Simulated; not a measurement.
# Sr2Sn3GeSi4, a composed functional: a self-consistent calculation at fixed positions

Program: an electronic-structure code (development build), plane waves with its own PAW datasets. The cell is a crystal's, with a point defect. It was generated, and needn't be a real material.

## Input

Lengths are in Å, energies in eV and positions fractional. Keys for the starting density, mixing and convergence are left out.

```yaml
crystal:
  lattice:
    - [6.007275, 3.483369, -0.034202]
    - [-1.94121, 3.377341, -0.043145]
    - [2.0119, 1.061022, 8.495081]
  atoms:
    - { symbol: Sr, position: [0.998439, 0.999808, 0.99969] }
    - { symbol: Sr, position: [0.492014, 0.482922, 0.999212] }
    - { symbol: Sn, position: [0.296915, 0.486182, 0.634163] }
    - { symbol: Ge, position: [0.780267, 0.996902, 0.625948] }
    - { symbol: Sn, position: [0.206519, 0.976498, 0.377709] }
    - { symbol: Sn, position: [0.709865, 0.50183, 0.367518] }
    - { symbol: Si, position: [0.08943, 0.478076, 0.226133] }
    - { symbol: Si, position: [0.580802, 0.003505, 0.231419] }
    - { symbol: Si, position: [0.404466, 0.987479, 0.774397] }
    - { symbol: Si, position: [0.897733, 0.514589, 0.78104] }
kpoints:
  mp_grid: { grid: [3, 5, 2], shift: [0.5, 0.5, 0.0] }
magnetization:
  spin_polarized: false
scf:
  occupations: { method: cold, width: 0.0475 }
  lower_state_search: "off"
hamiltonian:
  pseudopotentials: { kind: paw }
  xc:
    exchange: { pbe: { weight: 1.0, kappa: 0.943, mu: 0.2789 } }
    correlation: { pbe: { weight: 1.0, beta: 0.0319 } }
basis:
  ecutwfc: 420
```

## Result

- Free energy: -32413.0788 eV per cell, -3241.3079 eV per atom (its zero depends on the PAW datasets)
- Energy extrapolated to zero smearing: -32413.0790 eV per cell
- Valence electrons: 92
- k-points at the start of the run: 16
- Spin: not polarised

Electrons near each atom are the smooth valence density's integral over a sphere (radii in Å: Sr 1.40, Sn 1.40, Ge 1.40, Si 1.40). The spheres may overlap, only waves up to 11 Å⁻¹ are summed, and the values aren't ionic charges.

| Atom | Electrons |
|---|---|
| Sr 1 | 8.20 |
| Sr 2 | 8.20 |
| Sn 3 | 12.42 |
| Ge 4 | 12.81 |
| Sn 5 | 12.37 |
| Sn 6 | 12.40 |
| Si 7 | 3.46 |
| Si 8 | 3.48 |
| Si 9 | 3.51 |
| Si 10 | 3.31 |

Long-wave Fourier components of the smooth valence density, as its integral over the cell times exp(-iG·r), in electrons:

| h k l | d, Å | Re | Im |
|---|---|---|---|
| 0 0 1 | 8.505 | -16.0 | 0.56 |
| 1 0 0 | 6.717 | -1.06 | 0.49 |
| 1 0 1 | 6.074 | 0.62 | -1.83 |
| 1 0 -1 | 4.721 | 0.48 | -0.16 |
| 0 0 2 | 4.252 | 2.63 | -0.56 |
| 1 0 2 | 4.093 | 1.97 | 0.52 |
| 0 1 0 | 3.895 | 1.11 | 0.30 |
| 0 1 -1 | 3.571 | -2.64 | -2.31 |
| 0 1 1 | 3.512 | -0.76 | -0.15 |
| 2 0 1 | 3.436 | 15.0 | -0.64 |
| 1 1 0 | 3.383 | 14.7 | 2.57 |
| 2 0 0 | 3.358 | -19.6 | 0.65 |
| 1 -1 0 | 3.356 | 14.5 | 0.53 |
| 1 -1 1 | 3.289 | -18.7 | 0.85 |

This state isn't known to be the ground state.
